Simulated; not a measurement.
# Ti2Cl2O2, a composed functional: a self-consistent calculation at fixed positions

Program: an electronic-structure code (development build), plane waves with its own PAW datasets. The cell is strained, with displaced atoms. It was generated, and needn't be a real material.

## Input

Lengths are in Å, energies in eV and positions fractional. Keys for the starting density, mixing and convergence are left out.

```yaml
crystal:
  lattice:
    - [3.898465, 0.029231, 0.046425]
    - [0.026069, 3.434344, -0.025714]
    - [0.098363, -0.061091, 8.485443]
  atoms:
    - { symbol: Ti, position: [0.999748, 0.469783, 0.114864], spin: 1.0 }
    - { symbol: Ti, position: [0.514782, 0.96562, 0.87851], spin: 1.0 }
    - { symbol: Cl, position: [0.978915, 0.003423, 0.296555], spin: 0.0 }
    - { symbol: Cl, position: [0.426839, 0.495431, 0.708951], spin: 0.0 }
    - { symbol: O, position: [0.964312, 0.986713, 0.946745], spin: 0.0 }
    - { symbol: O, position: [0.487613, 0.542867, 0.053872], spin: 0.0 }
kpoints:
  mp_grid: { grid: [5, 5, 2], shift: [0, 0, 0] }
magnetization:
  spin_polarized: true
scf:
  occupations: { method: fermi_dirac }
hamiltonian:
  pseudopotentials: { kind: paw }
  xc:
    exchange: hjs_pbesol
    correlation: pbesol
    exx: { coeff: 0.274, omega: 0.206 }
basis:
  ecutwfc: 420
```

## Result

- Free energy: -8233.4725 eV per cell, -1372.2454 eV per atom (its zero depends on the PAW datasets)
- Energy extrapolated to zero smearing: -8233.4725 eV per cell
- Valence electrons: 50
- k-points at the start of the run: 26
- Spin: collinear
- Total spin moment of the cell: about 2.0 μB

Electrons near each atom are the smooth valence density's integral over a sphere (radii in Å: Ti 1.40, Cl 1.28, O 0.95). The spheres may overlap, only waves up to 11 Å⁻¹ are summed, and the values aren't ionic charges. The spin moments are the program's own, from other spheres that don't overlap.

| Atom | Electrons | Spin moment, μB |
|---|---|---|
| Ti 1 | 11.18 | 0.70 |
| Ti 2 | 11.42 | 0.64 |
| Cl 3 | 6.36 | 0.01 |
| Cl 4 | 6.39 | 0.01 |
| O 5 | 5.77 | -0.01 |
| O 6 | 5.75 | -0.02 |

Long-wave Fourier components of the smooth valence density, as its integral over the cell times exp(-iG·r), in electrons:

| h k l | d, Å | Re | Im |
|---|---|---|---|
| 0 0 1 | 8.483 | 23.7 | 0.36 |
| 0 0 2 | 4.242 | 1.32 | 0.35 |
| 1 0 0 | 3.897 | 0.34 | 0.10 |
| 1 0 1 | 3.574 | 1.29 | -14.0 |
| 1 0 -1 | 3.510 | -1.44 | 16.9 |
| 0 1 0 | 3.434 | 0.14 | 1.73 |
| 0 1 -1 | 3.200 | 1.55 | -3.82 |
| 0 1 1 | 3.167 | -1.94 | 7.26 |
| 1 0 2 | 2.904 | -2.04 | -3.83 |
| 1 0 -2 | 2.837 | 2.72 | 6.72 |
| 0 0 3 | 2.828 | 0.86 | -0.77 |
| 0 1 -2 | 2.689 | 1.82 | -19.7 |
| 0 1 2 | 2.650 | -2.41 | 21.7 |
| 1 1 0 | 2.596 | 0.44 | 0.02 |

This state isn't known to be the ground state.
